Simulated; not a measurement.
# H6Cs2Be2Ti, r2SCAN: a self-consistent calculation at fixed positions

Program: an electronic-structure code (development build), plane waves with its own PAW datasets. The cell is a crystal's, with a point defect. It was generated, and needn't be a real material.

## Input

Lengths are in Å, energies in eV and positions fractional. Keys for the starting density, mixing and convergence are left out.

```yaml
crystal:
  lattice:
    - [5.27575, 0.017665, 0.005086]
    - [0.020573, 6.145596, -0.010364]
    - [-2.497844, -0.021418, 7.712779]
  atoms:
    - { symbol: H, position: [0.896244, 0.255652, 0.644551] }
    - { symbol: H, position: [0.088783, 0.749437, 0.362445] }
    - { symbol: Cs, position: [0.176668, 0.729698, 0.762589] }
    - { symbol: Cs, position: [0.83223, 0.247299, 0.245772] }
    - { symbol: H, position: [0.694303, 0.448567, 0.817944] }
    - { symbol: H, position: [0.305077, 0.941625, 0.181761] }
    - { symbol: H, position: [0.316696, 0.542259, 0.167821] }
    - { symbol: H, position: [0.69651, 0.066365, 0.833849] }
    - { symbol: Be, position: [0.768582, 0.24375, 0.743598] }
    - { symbol: Be, position: [0.251981, 0.734697, 0.253034] }
    - { symbol: Ti, position: [0.459426, 0.458004, 0.473649] }
kpoints:
  mp_grid: { grid: [4, 3, 3], shift: [0.5, 0.0, 0.5] }
magnetization:
  spin_polarized: false
scf:
  occupations: { method: gaussian, width: 0.0102 }
  lower_state_search: "off"
hamiltonian:
  pseudopotentials: { kind: paw }
  xc: r2scan
basis:
  ecutwfc: 500
```

## Result

- Free energy: -14154.6682 eV per cell, -1286.7880 eV per atom (its zero depends on the PAW datasets)
- Energy extrapolated to zero smearing: -14154.6681 eV per cell
- Valence electrons: 40
- k-points at the start of the run: 18
- Spin: not polarised

Electrons near each atom are the smooth valence density's integral over a sphere (radii in Å: H 0.66, Cs 1.40, Be 1.31, Ti 1.40). The spheres may overlap, only waves up to 11 Å⁻¹ are summed, and the values aren't ionic charges.

| Atom | Electrons |
|---|---|
| H 1 | 0.77 |
| H 2 | 0.67 |
| Cs 3 | 6.68 |
| Cs 4 | 6.68 |
| H 5 | 0.66 |
| H 6 | 0.67 |
| H 7 | 0.67 |
| H 8 | 0.68 |
| Be 9 | 2.44 |
| Be 10 | 2.25 |
| Ti 11 | 10.53 |

Long-wave Fourier components of the smooth valence density, as its integral over the cell times exp(-iG·r), in electrons:

| h k l | d, Å | Re | Im |
|---|---|---|---|
| 0 0 1 | 7.715 | -9.51 | -1.79 |
| 0 1 0 | 6.146 | -10.7 | -2.82 |
| 1 0 0 | 5.021 | -3.71 | -2.49 |
| 1 0 -1 | 4.962 | 4.78 | 0.64 |
| 0 1 -1 | 4.815 | 15.4 | 1.87 |
| 0 1 1 | 4.799 | 2.68 | 3.46 |
| 1 1 0 | 3.898 | 19.2 | 4.62 |
| 1 -1 0 | 3.878 | -3.50 | 0.89 |
| 1 1 -1 | 3.875 | -3.86 | -2.60 |
| 0 0 2 | 3.858 | -5.06 | 3.27 |
| 1 -1 -1 | 3.847 | -11.5 | 2.13 |
| 1 0 1 | 3.718 | 8.53 | 3.21 |
| 1 0 -2 | 3.648 | -10.9 | 0.41 |
| 0 1 -2 | 3.272 | -5.47 | 0.62 |

This state isn't known to be the ground state.
